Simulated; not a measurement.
# Ce4Ga2Sc10, r2SCAN: a self-consistent calculation at fixed positions

Program: an electronic-structure code (development build), plane waves with its own PAW datasets. The cell is a known structure type with other elements put in, at an estimated volume. It was generated, and needn't be a real material.

## Input

Lengths are in Å, energies in eV and positions fractional. Keys for the starting density, mixing and convergence are left out.

```yaml
crystal:
  lattice:
    - [4.70348596, 0.0, 0.0]
    - [2.35174298, -8.68610448, 0.0]
    - [0.0, 0.0, -9.50574531]
  atoms:
    - { symbol: Ce, position: [0.79454, 0.41092, 0.75] }
    - { symbol: Ce, position: [0.20546, 0.58908, 0.25] }
    - { symbol: Ce, position: [0.0, 0.0, 0.0] }
    - { symbol: Ce, position: [0.0, 0.0, 0.5] }
    - { symbol: Ga, position: [0.44396, 0.11208, 0.75] }
    - { symbol: Ga, position: [0.55604, 0.88792, 0.25] }
    - { symbol: Sc, position: [0.18546, 0.62908, 0.8919] }
    - { symbol: Sc, position: [0.81454, 0.37092, 0.3919] }
    - { symbol: Sc, position: [0.81454, 0.37092, 0.1081] }
    - { symbol: Sc, position: [0.18546, 0.62908, 0.6081] }
    - { symbol: Sc, position: [0.34409, 0.31182, 0.98378] }
    - { symbol: Sc, position: [0.65591, 0.68818, 0.48378] }
    - { symbol: Sc, position: [0.65591, 0.68818, 0.01622] }
    - { symbol: Sc, position: [0.34409, 0.31182, 0.51622] }
    - { symbol: Sc, position: [0.60342, 0.79316, 0.75] }
    - { symbol: Sc, position: [0.39658, 0.20684, 0.25] }
kpoints:
  mp_grid: { grid: [4, 2, 2], shift: [0.0, 0.0, 0.5] }
magnetization:
  spin_polarized: false
scf:
  occupations: { method: methfessel_paxton, width: 0.1694 }
  lower_state_search: standard
hamiltonian:
  pseudopotentials: { kind: paw }
  xc: r2scan
basis:
  ecutwfc: 500
```

## Result

- Free energy: -55338.9860 eV per cell, -3458.6866 eV per atom (its zero depends on the PAW datasets)
- Energy extrapolated to zero smearing: -55338.9903 eV per cell
- Valence electrons: 184
- k-points at the start of the run: 6
- Spin: not polarised

Electrons near each atom are the smooth valence density's integral over a sphere (radii in Å: Ce 1.40, Ga 1.40, Sc 1.40). The spheres may overlap, only waves up to 11 Å⁻¹ are summed, and the values aren't ionic charges.

| Atom | Electrons |
|---|---|
| Ce 1 | 9.36 |
| Ce 2 | 9.36 |
| Ce 3 | 9.18 |
| Ce 4 | 9.18 |
| Ga 5 | 11.99 |
| Ga 6 | 11.99 |
| Sc 7 | 9.81 |
| Sc 8 | 9.81 |
| Sc 9 | 9.81 |
| Sc 10 | 9.81 |
| Sc 11 | 9.77 |
| Sc 12 | 9.77 |
| Sc 13 | 9.77 |
| Sc 14 | 9.77 |
| Sc 15 | 9.70 |
| Sc 16 | 9.70 |

Long-wave Fourier components of the smooth valence density, as its integral over the cell times exp(-iG·r), in electrons:

| h k l | d, Å | Re | Im |
|---|---|---|---|
| 0 1 0 | 8.686 | -15.9 | 0.00 |
| 0 1 1 | 6.412 | -6.75 | 0.00 |
| 0 1 -1 | 6.412 | 6.75 | 0.00 |
| 0 0 2 | 4.753 | 1.32 | 0.00 |
| 1 0 0 | 4.540 | -19.9 | 0.00 |
| 1 1 0 | 4.540 | -19.9 | 0.00 |
| 0 2 0 | 4.343 | -14.5 | 0.00 |
| 0 1 2 | 4.170 | -11.0 | 0.00 |
| 0 1 -2 | 4.170 | -11.0 | 0.00 |
| 1 0 1 | 4.097 | 5.25 | 0.00 |
| 1 0 -1 | 4.097 | -5.25 | 0.00 |
| 1 1 1 | 4.097 | -5.25 | 0.00 |
| 1 1 -1 | 4.097 | 5.25 | 0.00 |
| 0 2 1 | 3.950 | 18.0 | 0.00 |

This state isn't known to be the ground state.
